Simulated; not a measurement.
# ThH2, r2SCAN: a self-consistent calculation at fixed positions

Program: an electronic-structure code (development build), plane waves with its own PAW datasets. The cell is strained, with displaced atoms. It was generated, and needn't be a real material.

## Input

Lengths are in Å, energies in eV and positions fractional. Keys for the starting density, mixing and convergence are left out.

```yaml
crystal:
  lattice:
    - [-2.152979, 2.174347, 2.649405]
    - [2.055181, -2.095203, 2.505177]
    - [2.145019, 2.087242, -2.584894]
  atoms:
    - { symbol: Th, position: [0.984791, 0.985695, 0.99344] }
    - { symbol: H, position: [0.744163, 0.242513, 0.502608] }
    - { symbol: H, position: [0.23648, 0.739763, 0.506723] }
kpoints:
  mp_grid: { grid: [5, 6, 6], shift: [0.5, 0.0, 0.5] }
magnetization:
  spin_polarized: false
scf:
  occupations: { method: fermi_dirac }
  lower_state_search: "off"
hamiltonian:
  pseudopotentials: { kind: paw }
  xc: r2scan
basis:
  ecutwfc: 500
```

## Result

- Free energy: -13277.9498 eV per cell, -4425.9833 eV per atom (its zero depends on the PAW datasets)
- Energy extrapolated to zero smearing: -13277.9306 eV per cell
- Valence electrons: 14
- k-points at the start of the run: 90
- Spin: not polarised

Electrons near each atom are the smooth valence density's integral over a sphere (radii in Å: Th 1.40, H 0.66). The spheres may overlap, only waves up to 11 Å⁻¹ are summed, and the values aren't ionic charges.

| Atom | Electrons |
|---|---|
| Th 1 | 8.41 |
| H 2 | 0.67 |
| H 3 | 0.67 |

Long-wave Fourier components of the smooth valence density, as its integral over the cell times exp(-iG·r), in electrons:

| h k l | d, Å | Re | Im |
|---|---|---|---|
| 1 0 0 | 3.333 | 4.52 | 0.43 |
| 1 0 -1 | 3.316 | 4.38 | 0.23 |
| 0 1 -1 | 3.235 | 4.25 | 0.20 |
| 0 1 0 | 3.195 | 4.08 | 0.37 |
| 1 -1 0 | 2.994 | 2.33 | 0.01 |
| 0 0 1 | 2.986 | 2.31 | 0.20 |
| 1 1 -1 | 2.575 | 1.42 | 0.20 |
| 1 -1 1 | 2.130 | 2.45 | 0.03 |
| 1 -1 -1 | 2.099 | 2.36 | -0.01 |
| 2 0 -1 | 2.001 | 2.03 | 0.31 |
| 1 1 -2 | 1.956 | 1.87 | 0.26 |
| 1 1 0 | 1.945 | 1.82 | 0.27 |
| 0 2 -1 | 1.907 | 1.69 | 0.24 |
| 2 -1 0 | 1.810 | 0.52 | 0.05 |

This state isn't known to be the ground state.
